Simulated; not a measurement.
# Pt3BPr, r2SCAN +U with spin-orbit coupling: a self-consistent calculation at fixed positions

Program: an electronic-structure code (development build), plane waves with its own PAW datasets. The cell is strained, with displaced atoms. It was generated, and needn't be a real material.

## Input

Lengths are in Å, energies in eV and positions fractional. Keys for the starting density, mixing and convergence are left out.

```yaml
crystal:
  lattice:
    - [3.986915, -0.00409, -0.05132]
    - [-0.00409, 3.953155, 0.028094]
    - [-0.065014, 0.035591, 5.193347]
  atoms:
    - { symbol: Pt, position: [0.00337, 0.495881, 0.506502] }
    - { symbol: Pt, position: [0.492338, 0.00343, 0.500665] }
    - { symbol: B, position: [0.502005, 0.492658, 0.665739] }
    - { symbol: Pr, position: [0.001441, 0.993584, 0.011561] }
    - { symbol: Pt, position: [0.506419, 0.512075, 0.11043] }
kpoints:
  mp_grid: { grid: [5, 5, 4], shift: [0.5, 0.5, 0.0] }
magnetization:
  noncollinear: true
  spin_orbit: true
scf:
  occupations: { method: fermi_dirac }
hamiltonian:
  pseudopotentials: { kind: paw_fr }
  xc: r2scan
  hubbard:
    projectors: all-electron-ortho-atomic
    sites: [{ species: Pt, l: d, u_eff: 6.45 }]
basis:
  ecutwfc: 500
```

## Result

- Free energy: -44620.4401 eV per cell, -8924.0880 eV per atom (its zero depends on the PAW datasets)
- Energy extrapolated to zero smearing: -44620.2629 eV per cell
- Valence electrons: 70
- k-points at the start of the run: 51
- Spin: spinor wavefunctions, with every site's spin moment under 0.01 μB

Electrons near each atom are the smooth valence density's integral over a sphere (radii in Å: Pt 1.40, B 1.15, Pr 1.40). The spheres may overlap, only waves up to 11 Å⁻¹ are summed, and the values aren't ionic charges.

| Atom | Electrons |
|---|---|
| Pt 1 | 17.34 |
| Pt 2 | 17.35 |
| B 3 | 2.96 |
| Pr 4 | 10.40 |
| Pt 5 | 17.37 |

Eigenvalues of the Hubbard occupation matrices (spin and orbital together):

- Pt 1 5d: 0.86 0.86 0.88 0.88 0.92 0.92 0.94 0.94 0.96 0.96
- Pt 2 5d: 0.86 0.86 0.88 0.88 0.92 0.92 0.94 0.94 0.96 0.96
- Pt 5 5d: 0.88 0.88 0.91 0.91 0.91 0.91 0.94 0.94 0.94 0.94

Long-wave Fourier components of the smooth valence density, as its integral over the cell times exp(-iG·r), in electrons:

| h k l | d, Å | Re | Im |
|---|---|---|---|
| 0 0 1 | 5.192 | -10.4 | -7.70 |
| 1 0 0 | 3.986 | -7.61 | -0.44 |
| 0 1 0 | 3.953 | -7.58 | 0.61 |
| 1 0 -1 | 3.201 | -2.58 | -5.02 |
| 0 1 1 | 3.166 | -1.65 | 6.73 |
| 0 1 -1 | 3.124 | -2.96 | -3.69 |
| 1 0 1 | 3.124 | -2.04 | 7.11 |
| 1 -1 0 | 2.809 | -4.05 | -0.18 |
| 1 1 0 | 2.804 | -4.14 | -1.31 |
| 0 0 2 | 2.596 | 24.4 | -11.7 |
| 1 -1 -1 | 2.500 | 28.3 | 5.95 |
| 1 1 -1 | 2.476 | 28.8 | 5.15 |
| 1 1 1 | 2.459 | 27.2 | -5.96 |
| 1 -1 1 | 2.442 | 27.8 | -5.26 |

A later search on this cell and these settings reached a lower state, so the state above isn't the ground state. An open f shell has many self-consistent states, and a run often ends in a higher one.
